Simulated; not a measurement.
# Cu2Si2Tm, r2SCAN: a self-consistent calculation at fixed positions

Program: an electronic-structure code (development build), plane waves with its own PAW datasets. The cell is a known structure type with other elements put in, at an estimated volume. It was generated, and needn't be a real material.

## Input

Lengths are in Å, energies in eV and positions fractional. Keys for the starting density, mixing and convergence are left out.

```yaml
crystal:
  lattice:
    - [0.0, 3.86592, 0.0]
    - [3.86592, 0.0, 0.0]
    - [1.93296, 1.93296, -4.925055]
  atoms:
    - { symbol: Cu, position: [0.75, 0.25, 0.5] }
    - { symbol: Cu, position: [0.25, 0.75, 0.5] }
    - { symbol: Si, position: [0.368, 0.368, 0.264] }
    - { symbol: Si, position: [0.632, 0.632, 0.736] }
    - { symbol: Tm, position: [0.0, 0.0, 0.0] }
kpoints:
  mp_grid: { grid: [5, 5, 4], shift: [0.5, 0.5, 0.0] }
magnetization:
  spin_polarized: false
scf:
  occupations: { method: methfessel_paxton, width: 0.0714 }
  lower_state_search: standard
hamiltonian:
  pseudopotentials: { kind: paw }
  xc: r2scan
basis:
  ecutwfc: 500
```

## Result

- Free energy: -27464.7082 eV per cell, -5492.9416 eV per atom (its zero depends on the PAW datasets)
- Energy extrapolated to zero smearing: -27464.7069 eV per cell
- Valence electrons: 69
- k-points at the start of the run: 33
- Spin: not polarised

Electrons near each atom are the smooth valence density's integral over a sphere (radii in Å: Cu 1.40, Si 1.40, Tm 1.40). The spheres may overlap, only waves up to 11 Å⁻¹ are summed, and the values aren't ionic charges.

| Atom | Electrons |
|---|---|
| Cu 1 | 19.25 |
| Cu 2 | 19.25 |
| Si 3 | 3.79 |
| Si 4 | 3.79 |
| Tm 5 | 20.97 |

Long-wave Fourier components of the smooth valence density, as its integral over the cell times exp(-iG·r), in electrons:

| h k l | d, Å | Re | Im |
|---|---|---|---|
| 0 0 1 | 4.925 | -15.0 | 0.00 |
| 0 1 0 | 3.599 | 15.1 | 0.00 |
| 0 1 1 | 3.599 | 15.1 | 0.00 |
| 1 0 0 | 3.599 | 15.1 | 0.00 |
| 1 0 1 | 3.599 | 15.1 | 0.00 |
| 1 1 1 | 2.734 | -11.4 | 0.00 |
| 1 -1 0 | 2.734 | -11.4 | 0.00 |
| 0 1 2 | 2.503 | 14.9 | 0.00 |
| 0 1 -1 | 2.503 | 14.9 | 0.00 |
| 1 0 2 | 2.503 | 14.9 | 0.00 |
| 1 0 -1 | 2.503 | 14.9 | 0.00 |
| 0 0 2 | 2.462 | 39.0 | 0.00 |
| 1 1 0 | 2.390 | 39.2 | 0.00 |
| 1 1 2 | 2.390 | 39.2 | 0.00 |

This state isn't known to be the ground state.
